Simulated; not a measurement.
# Ge2Au2Y2, PBE: a self-consistent calculation at fixed positions

Program: an electronic-structure code (development build), plane waves with its own PAW datasets. The cell is strained, with displaced atoms. It was generated, and needn't be a real material.

## Input

Lengths are in Å, energies in eV and positions fractional. Keys for the starting density, mixing and convergence are left out.

```yaml
crystal:
  lattice:
    - [2.179424, 3.879429, 0.081618]
    - [-2.328395, 3.965437, -0.086304]
    - [0.278292, -0.004484, 7.32511]
  atoms:
    - { symbol: Ge, position: [0.316877, 0.356314, 0.826309] }
    - { symbol: Ge, position: [0.657239, 0.671215, 0.322031] }
    - { symbol: Au, position: [0.308209, 0.339335, 0.251489] }
    - { symbol: Au, position: [0.651429, 0.682001, 0.754317] }
    - { symbol: "Y", position: [0.982707, 0.011808, 0.033124] }
    - { symbol: "Y", position: [0.995057, 0.997143, 0.534257] }
kpoints:
  mp_grid: { grid: [5, 5, 3], shift: [0.5, 0.5, 0.5] }
magnetization:
  spin_polarized: false
scf:
  occupations: { method: gaussian, width: 0.2047 }
  lower_state_search: "off"
hamiltonian:
  pseudopotentials: { kind: paw }
  xc: pbe
basis:
  ecutwfc: 420
```

## Result

- Free energy: -42590.8886 eV per cell, -7098.4814 eV per atom (its zero depends on the PAW datasets)
- Energy extrapolated to zero smearing: -42590.8759 eV per cell
- Valence electrons: 88
- k-points at the start of the run: 38
- Spin: not polarised

Electrons near each atom are the smooth valence density's integral over a sphere (radii in Å: Ge 1.40, Au 1.40, Y 1.40). The spheres may overlap, only waves up to 11 Å⁻¹ are summed, and the values aren't ionic charges.

| Atom | Electrons |
|---|---|
| Ge 1 | 13.00 |
| Ge 2 | 13.01 |
| Au 3 | 17.97 |
| Au 4 | 17.97 |
| Y 5 | 8.86 |
| Y 6 | 8.83 |

Long-wave Fourier components of the smooth valence density, as the integral over the cell of the density times exp(-iG·r), in electrons:

| h k l | d, Å | Re | Im |
|---|---|---|---|
| 0 0 1 | 7.310 | 0.63 | -0.10 |
| 0 1 0 | 3.966 | -12.0 | 1.60 |
| 1 1 0 | 3.920 | -12.4 | -0.32 |
| 1 0 0 | 3.838 | -10.4 | -1.62 |
| 0 0 2 | 3.655 | -28.2 | 13.0 |
| 0 1 -1 | 3.586 | 6.97 | -8.45 |
| 1 0 1 | 3.492 | -6.21 | -8.89 |
| 1 1 1 | 3.456 | 5.15 | 9.34 |
| 1 1 -1 | 3.454 | -5.46 | 6.35 |
| 0 1 1 | 3.393 | -8.36 | -7.59 |
| 1 0 -1 | 3.311 | 6.55 | -5.80 |
| 0 1 -2 | 2.780 | 25.9 | 10.7 |
| 1 0 2 | 2.736 | 24.5 | -9.32 |
| 1 1 2 | 2.675 | 24.9 | -9.56 |

This state isn't known to be the ground state.
